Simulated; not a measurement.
# Sc2InI5, RPBE: a self-consistent calculation at fixed positions

Program: an electronic-structure code (development build), plane waves with its own PAW datasets. The cell is a crystal's, with a point defect. It was generated, and needn't be a real material.

## Input

Lengths are in Å, energies in eV and positions fractional. Keys for the starting density, mixing and convergence are left out.

```yaml
crystal:
  lattice:
    - [3.644503, 6.26812, 0.006099]
    - [-3.557397, 6.217829, 0.018015]
    - [-0.009136, 0.010674, 5.56337]
  atoms:
    - { symbol: Sc, position: [0.324231, 0.364496, 0.259963] }
    - { symbol: Sc, position: [0.677233, 0.660963, 0.76057] }
    - { symbol: In, position: [0.854052, 0.843349, 0.328949] }
    - { symbol: I, position: [0.228087, 0.682914, 0.782833] }
    - { symbol: I, position: [0.427898, 0.733755, 0.144407] }
    - { symbol: I, position: [0.157979, 0.212865, 0.775403] }
    - { symbol: I, position: [0.756851, 0.395398, 0.232425] }
    - { symbol: I, position: [0.685005, 0.127872, 0.697886] }
kpoints:
  mp_grid: { grid: [3, 3, 3], shift: [0.5, 0.5, 0.0] }
magnetization:
  spin_polarized: false
scf:
  occupations: { method: fermi_dirac }
  lower_state_search: "off"
hamiltonian:
  pseudopotentials: { kind: paw }
  xc: rpbe
basis:
  ecutwfc: 420
```

## Result

- Free energy: -47493.0638 eV per cell, -5936.6330 eV per atom (its zero depends on the PAW datasets)
- Energy extrapolated to zero smearing: -47492.9382 eV per cell
- Valence electrons: 120
- k-points at the start of the run: 14
- Spin: not polarised

Electrons near each atom are the smooth valence density's integral over a sphere (radii in Å: Sc 1.40, In 1.40, I 1.40). The spheres may overlap, only waves up to 11 Å⁻¹ are summed, and the values aren't ionic charges.

| Atom | Electrons |
|---|---|
| Sc 1 | 9.24 |
| Sc 2 | 9.41 |
| In 3 | 11.40 |
| I 4 | 15.20 |
| I 5 | 15.44 |
| I 6 | 15.10 |
| I 7 | 15.28 |
| I 8 | 15.14 |

Long-wave Fourier components of the smooth valence density, as its integral over the cell times exp(-iG·r), in electrons:

| h k l | d, Å | Re | Im |
|---|---|---|---|
| 1 0 0 | 6.276 | -9.77 | 3.76 |
| 1 1 0 | 6.242 | 12.3 | -2.57 |
| 0 1 0 | 6.201 | -10.3 | 4.30 |
| 0 0 1 | 5.563 | 5.85 | 6.81 |
| 1 0 -1 | 4.165 | -19.4 | -19.8 |
| 1 1 1 | 4.161 | 0.03 | -21.3 |
| 1 0 1 | 4.161 | 6.08 | -5.53 |
| 0 1 1 | 4.151 | -1.37 | 20.7 |
| 1 1 -1 | 4.145 | 11.0 | -12.3 |
| 0 1 -1 | 4.131 | -14.0 | -6.19 |
| 2 1 0 | 3.625 | -9.63 | 6.90 |
| 1 -1 0 | 3.601 | 0.18 | 13.8 |
| 1 2 0 | 3.582 | -5.25 | 26.7 |
| 2 0 0 | 3.138 | -35.3 | -3.50 |

This state isn't known to be the ground state.
